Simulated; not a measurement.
# Er2Lu2Se6, PBE +U: a self-consistent calculation at fixed positions

Program: an electronic-structure code (development build), plane waves with its own PAW datasets. The cell is a known structure type with other elements put in, at an estimated volume. It was generated, and needn't be a real material.

## Input

Lengths are in Å, energies in eV and positions fractional. Keys for the starting density, mixing and convergence are left out.

```yaml
crystal:
  lattice:
    - [3.93271277, 0.0, 0.0]
    - [1.96635688, -6.38039793, 0.0]
    - [0.0, 0.0, -9.68646122]
  atoms:
    - { symbol: Er, position: [0.74823, 0.50354, 0.75], spin: 3.0 }
    - { symbol: Er, position: [0.25177, 0.49646, 0.25], spin: 3.0 }
    - { symbol: Lu, position: [0.0, 0.0, 0.0], spin: 0.0 }
    - { symbol: Lu, position: [0.0, 0.0, 0.5], spin: 0.0 }
    - { symbol: Se, position: [0.35622, 0.28756, 0.93766], spin: 0.0 }
    - { symbol: Se, position: [0.64378, 0.71244, 0.43766], spin: 0.0 }
    - { symbol: Se, position: [0.64378, 0.71244, 0.06234], spin: 0.0 }
    - { symbol: Se, position: [0.35622, 0.28756, 0.56234], spin: 0.0 }
    - { symbol: Se, position: [0.08646, 0.82708, 0.75], spin: 0.0 }
    - { symbol: Se, position: [0.91354, 0.17292, 0.25], spin: 0.0 }
kpoints:
  mp_grid: { grid: [5, 3, 2], shift: [0.0, 0.5, 0.0] }
magnetization:
  spin_polarized: true
scf:
  occupations: { method: fermi_dirac, width: 0.0216 }
hamiltonian:
  pseudopotentials: { kind: paw }
  xc: pbe
  hubbard:
    projectors: all-electron-ortho-atomic
    sites: [{ species: Er, l: f, u_eff: 3.96 }]
basis:
  ecutwfc: 420
```

## Result

- Free energy: -86470.0166 eV per cell, -8647.0017 eV per atom (its zero depends on the PAW datasets)
- Energy extrapolated to zero smearing: -86470.0120 eV per cell
- Valence electrons: 190
- k-points at the start of the run: 16
- Spin: collinear
- Total spin moment of the cell: about 5.8 μB

Electrons near each atom are the smooth valence density's integral over a sphere (radii in Å: Er 1.40, Lu 1.40, Se 1.40). The spheres may overlap, only waves up to 11 Å⁻¹ are summed, and the values aren't ionic charges. The spin moments are the program's own, from other spheres that don't overlap.

| Atom | Electrons | Spin moment, μB |
|---|---|---|
| Er 1 | 19.71 | 2.88 |
| Er 2 | 19.71 | 2.88 |
| Lu 3 | 22.97 | 0.00 |
| Lu 4 | 22.97 | 0.00 |
| Se 5 | 15.14 | 0.01 |
| Se 6 | 15.14 | 0.01 |
| Se 7 | 15.14 | 0.01 |
| Se 8 | 15.14 | 0.01 |
| Se 9 | 15.26 | 0.01 |
| Se 10 | 15.26 | 0.01 |

Long-wave Fourier components of the smooth valence density, as its integral over the cell times exp(-iG·r), in electrons:

| h k l | d, Å | Re | Im |
|---|---|---|---|
| 0 1 0 | 6.380 | 6.05 | 0.00 |
| 0 1 1 | 5.328 | -4.91 | 0.00 |
| 0 1 -1 | 5.328 | 4.91 | 0.00 |
| 0 0 2 | 4.843 | 17.3 | 0.00 |
| 0 1 2 | 3.858 | 51.7 | 0.00 |
| 0 1 -2 | 3.858 | 51.7 | 0.00 |
| 1 0 0 | 3.758 | 28.5 | 0.00 |
| 1 1 0 | 3.758 | 28.5 | 0.00 |
| 1 0 1 | 3.504 | -4.54 | 0.00 |
| 1 0 -1 | 3.504 | 4.54 | 0.00 |
| 1 1 1 | 3.504 | 4.54 | 0.00 |
| 1 1 -1 | 3.504 | -4.54 | 0.00 |
| 0 2 0 | 3.190 | 11.9 | 0.00 |
| 0 2 1 | 3.030 | -24.4 | 0.00 |

This state isn't known to be the ground state. An open f shell has many self-consistent states, and a run often ends in a higher one.
